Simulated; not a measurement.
# LiAl2O6Br, r2SCAN: a self-consistent calculation at fixed positions

Program: an electronic-structure code (development build), plane waves with its own PAW datasets. The cell is a known structure type with other elements put in, at an estimated volume, with no exact symmetry. It was generated, and needn't be a real material.

## Input

Lengths are in Å, energies in eV and positions fractional. Keys for the starting density, mixing and convergence are left out.

```yaml
crystal:
  lattice:
    - [5.07274907, 0.07638154, -0.02219138]
    - [-2.47022694, 4.56503949, -0.04853173]
    - [-0.03114057, -0.09661713, 7.38632874]
  atoms:
    - { symbol: Li, position: [0.013882, 0.03292, 0.988392] }
    - { symbol: Al, position: [0.338646, 0.696611, 0.022943] }
    - { symbol: Al, position: [0.68772, 0.35644, 0.006597] }
    - { symbol: O, position: [0.988217, 0.63659, 0.132966] }
    - { symbol: O, position: [0.377463, 0.354102, 0.157743] }
    - { symbol: O, position: [0.673592, 0.029687, 0.13958] }
    - { symbol: O, position: [0.348254, 0.012407, 0.85348] }
    - { symbol: O, position: [0.628342, 0.669358, 0.848195] }
    - { symbol: O, position: [0.033778, 0.371222, 0.890058] }
    - { symbol: Br, position: [0.983601, 0.033743, 0.501402] }
kpoints:
  mp_grid: { grid: [4, 4, 3], shift: [0.0, 0.0, 0.0] }
magnetization:
  spin_polarized: false
scf:
  occupations: { method: fermi_dirac }
  lower_state_search: "off"
hamiltonian:
  pseudopotentials: { kind: paw }
  xc: r2scan
basis:
  ecutwfc: 500
```

## Result

- Free energy: -7483.3003 eV per cell, -748.3300 eV per atom (its zero depends on the PAW datasets)
- Energy extrapolated to zero smearing: -7483.0328 eV per cell
- Valence electrons: 52
- k-points at the start of the run: 26
- Spin: not polarised

Electrons near each atom are the smooth valence density's integral over a sphere (radii in Å: Li 1.40, Al 1.40, O 0.95, Br 1.40). The spheres may overlap, only waves up to 11 Å⁻¹ are summed, and the values aren't ionic charges.

| Atom | Electrons |
|---|---|
| Li 1 | 3.55 |
| Al 2 | 3.09 |
| Al 3 | 3.34 |
| O 4 | 5.63 |
| O 5 | 5.47 |
| O 6 | 5.53 |
| O 7 | 5.44 |
| O 8 | 5.42 |
| O 9 | 5.55 |
| Br 10 | 5.58 |

Long-wave Fourier components of the smooth valence density, as its integral over the cell times exp(-iG·r), in electrons:

| h k l | d, Å | Re | Im |
|---|---|---|---|
| 0 0 1 | 7.384 | 22.8 | -0.72 |
| 0 1 0 | 4.601 | 3.04 | -2.04 |
| 1 0 0 | 4.497 | 3.16 | 0.16 |
| 1 -1 0 | 4.387 | 3.50 | 1.96 |
| 0 1 -1 | 3.951 | -2.43 | -1.45 |
| 1 0 -1 | 3.875 | -4.37 | 0.18 |
| 0 1 1 | 3.860 | -6.47 | 1.03 |
| 1 0 1 | 3.808 | -0.84 | -1.20 |
| 1 -1 1 | 3.781 | -5.48 | 0.79 |
| 1 -1 -1 | 3.763 | -3.64 | -1.13 |
| 0 0 2 | 3.692 | 2.04 | -0.18 |
| 0 1 -2 | 2.917 | 4.27 | -2.01 |
| 1 0 -2 | 2.882 | 4.91 | 0.61 |
| 0 1 2 | 2.844 | 2.68 | -0.83 |

This state isn't known to be the ground state.
